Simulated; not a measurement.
# Ba3In2Br2O5, PBE: a self-consistent calculation at fixed positions

Program: an electronic-structure code (development build), plane waves with its own PAW datasets. The cell is strained, with displaced atoms. It was generated, and needn't be a real material.

## Input

Lengths are in Å, energies in eV and positions fractional. Keys for the starting density, mixing and convergence are left out.

```yaml
crystal:
  lattice:
    - [8.1e-05, 4.386846, 0.00156]
    - [4.367787, 8.1e-05, 0.012661]
    - [2.145464, 2.188724, -13.308211]
  atoms:
    - { symbol: Ba, position: [0.497919, 0.501155, 0.000698] }
    - { symbol: Ba, position: [0.343065, 0.344359, 0.308961] }
    - { symbol: Ba, position: [0.646494, 0.66557, 0.688696] }
    - { symbol: In, position: [0.069601, 0.082905, 0.841186] }
    - { symbol: In, position: [0.919763, 0.918223, 0.162927] }
    - { symbol: Br, position: [0.197324, 0.212935, 0.591269] }
    - { symbol: Br, position: [0.787631, 0.792619, 0.407252] }
    - { symbol: O, position: [0.596349, 0.086319, 0.818979] }
    - { symbol: O, position: [0.085524, 0.588588, 0.825083] }
    - { symbol: O, position: [0.411549, 0.917665, 0.18092] }
    - { symbol: O, position: [0.916836, 0.417846, 0.179633] }
    - { symbol: O, position: [0.005178, 0.990393, 0.997492] }
kpoints:
  mp_grid: { grid: [4, 4, 2], shift: [0.5, 0.0, 0.0] }
magnetization:
  spin_polarized: false
scf:
  occupations: { method: fermi_dirac }
  lower_state_search: "off"
hamiltonian:
  pseudopotentials: { kind: paw }
  xc: pbe
basis:
  ecutwfc: 420
```

## Result

- Free energy: -37460.6615 eV per cell, -3121.7218 eV per atom (its zero depends on the PAW datasets)
- Energy extrapolated to zero smearing: -37460.6614 eV per cell
- Valence electrons: 100
- k-points at the start of the run: 16
- Spin: not polarised

Electrons near each atom are the smooth valence density's integral over a sphere (radii in Å: Ba 1.40, In 1.40, Br 1.40, O 0.95). The spheres may overlap, only waves up to 11 Å⁻¹ are summed, and the values aren't ionic charges.

| Atom | Electrons |
|---|---|
| Ba 1 | 7.29 |
| Ba 2 | 7.38 |
| Ba 3 | 7.36 |
| In 4 | 11.55 |
| In 5 | 11.47 |
| Br 6 | 6.11 |
| Br 7 | 6.11 |
| O 8 | 5.60 |
| O 9 | 5.60 |
| O 10 | 5.60 |
| O 11 | 5.60 |
| O 12 | 5.62 |

Long-wave Fourier components of the smooth valence density, as its integral over the cell times exp(-iG·r), in electrons:

| h k l | d, Å | Re | Im |
|---|---|---|---|
| 0 0 1 | 13.315 | 20.7 | -0.28 |
| 0 0 2 | 6.658 | -17.4 | 0.48 |
| 0 0 3 | 4.438 | -17.1 | 1.64 |
| 1 0 0 | 4.329 | 13.1 | 0.37 |
| 1 0 1 | 4.328 | 12.5 | 0.12 |
| 0 1 0 | 4.314 | 12.6 | 0.51 |
| 0 1 1 | 4.306 | 12.7 | 0.54 |
| 1 0 -1 | 3.934 | 6.03 | -0.34 |
| 1 0 2 | 3.932 | 4.00 | 0.09 |
| 0 1 -1 | 3.928 | 4.53 | 0.02 |
| 0 1 2 | 3.910 | 3.99 | 0.38 |
| 1 0 -2 | 3.387 | -6.12 | -1.39 |
| 0 1 -2 | 3.387 | -7.52 | -0.07 |
| 1 0 3 | 3.385 | -7.38 | 0.76 |

This state isn't known to be the ground state.
